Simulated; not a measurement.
# O6NiMoSr2F, r2SCAN +U: a self-consistent calculation at fixed positions

Program: an electronic-structure code (development build), plane waves with its own PAW datasets. The cell is a crystal's, with a point defect. It was generated, and needn't be a real material.

## Input

Lengths are in Å, energies in eV and positions fractional. Keys for the starting density, mixing and convergence are left out.

```yaml
crystal:
  lattice:
    - [-0.084793, 5.880341, -0.02941]
    - [5.749161, -0.084793, 0.03989]
    - [2.803807, 2.918695, -4.066447]
  atoms:
    - { symbol: O, position: [0.246298, 0.234332, 0.509543] }
    - { symbol: O, position: [0.781982, 0.768741, 0.482053] }
    - { symbol: Ni, position: [0.507463, 0.503455, 0.993559], spin: 2.0 }
    - { symbol: Mo, position: [0.005533, 0.013559, 0.99213], spin: 2.0 }
    - { symbol: Sr, position: [0.743937, 0.239926, 0.515027] }
    - { symbol: Sr, position: [0.232689, 0.7373, 0.502046] }
    - { symbol: O, position: [0.230167, 0.297564, 0.986493] }
    - { symbol: O, position: [0.291538, 0.791828, 0.990888] }
    - { symbol: O, position: [0.80303, 0.738583, 0.972219] }
    - { symbol: O, position: [0.745068, 0.222202, 0.9958] }
    - { symbol: F, position: [0.552551, 0.550901, 0.227694] }
kpoints:
  mp_grid: { grid: [4, 4, 5], shift: [0.0, 0.5, 0.0] }
magnetization:
  spin_polarized: true
scf:
  occupations: { method: fermi_dirac, width: 0.0156 }
hamiltonian:
  pseudopotentials: { kind: paw }
  xc: r2scan
  hubbard:
    projectors: all-electron-ortho-atomic
    sites:
      - { species: Mo, l: d, u_eff: 0.77 }
      - { species: Ni, l: d, u_eff: 1.05 }
basis:
  ecutwfc: 500
```

## Result

- Free energy: -22142.5234 eV per cell, -2012.9567 eV per atom (its zero depends on the PAW datasets)
- Energy extrapolated to zero smearing: -22142.5234 eV per cell
- Valence electrons: 95
- k-points at the start of the run: 40
- Spin: collinear
- Total spin moment of the cell: about 3.0 μB

Electrons near each atom are the smooth valence density's integral over a sphere (radii in Å: O 0.95, Ni 1.38, Mo 1.40, Sr 1.40, F 0.96). The spheres may overlap, only waves up to 11 Å⁻¹ are summed, and the values aren't ionic charges. The spin moments are the program's own, from other spheres that don't overlap.

| Atom | Electrons | Spin moment, μB |
|---|---|---|
| O 1 | 5.74 | 0.10 |
| O 2 | 5.69 | 0.07 |
| Ni 3 | 18.58 | 1.53 |
| Mo 4 | 13.01 | 0.51 |
| Sr 5 | 7.98 | 0.00 |
| Sr 6 | 8.01 | 0.00 |
| O 7 | 5.68 | 0.06 |
| O 8 | 5.67 | 0.06 |
| O 9 | 6.06 | 0.01 |
| O 10 | 5.70 | 0.05 |
| F 11 | 7.23 | 0.06 |

Long-wave Fourier components of the smooth valence density, as its integral over the cell times exp(-iG·r), in electrons:

| h k l | d, Å | Re | Im |
|---|---|---|---|
| 1 0 1 | 4.788 | -4.84 | 6.16 |
| 1 0 0 | 4.744 | -8.48 | 1.94 |
| 0 1 0 | 4.726 | -9.62 | 1.34 |
| 0 1 1 | 4.665 | -3.99 | 5.11 |
| 1 -1 0 | 4.170 | 27.7 | 0.12 |
| 0 0 1 | 4.071 | 23.4 | -2.55 |
| 1 1 1 | 4.051 | 19.3 | -8.39 |
| 2 0 1 | 2.939 | 19.2 | -3.64 |
| 1 -1 1 | 2.938 | 20.6 | -2.70 |
| 1 -1 -1 | 2.889 | 20.0 | 5.73 |
| 1 1 0 | 2.876 | 24.1 | -2.08 |
| 0 2 1 | 2.873 | 19.4 | -3.32 |
| 1 1 2 | 2.868 | 15.1 | 1.60 |
| 2 -1 1 | 2.530 | 0.25 | 5.52 |

This state isn't known to be the ground state.
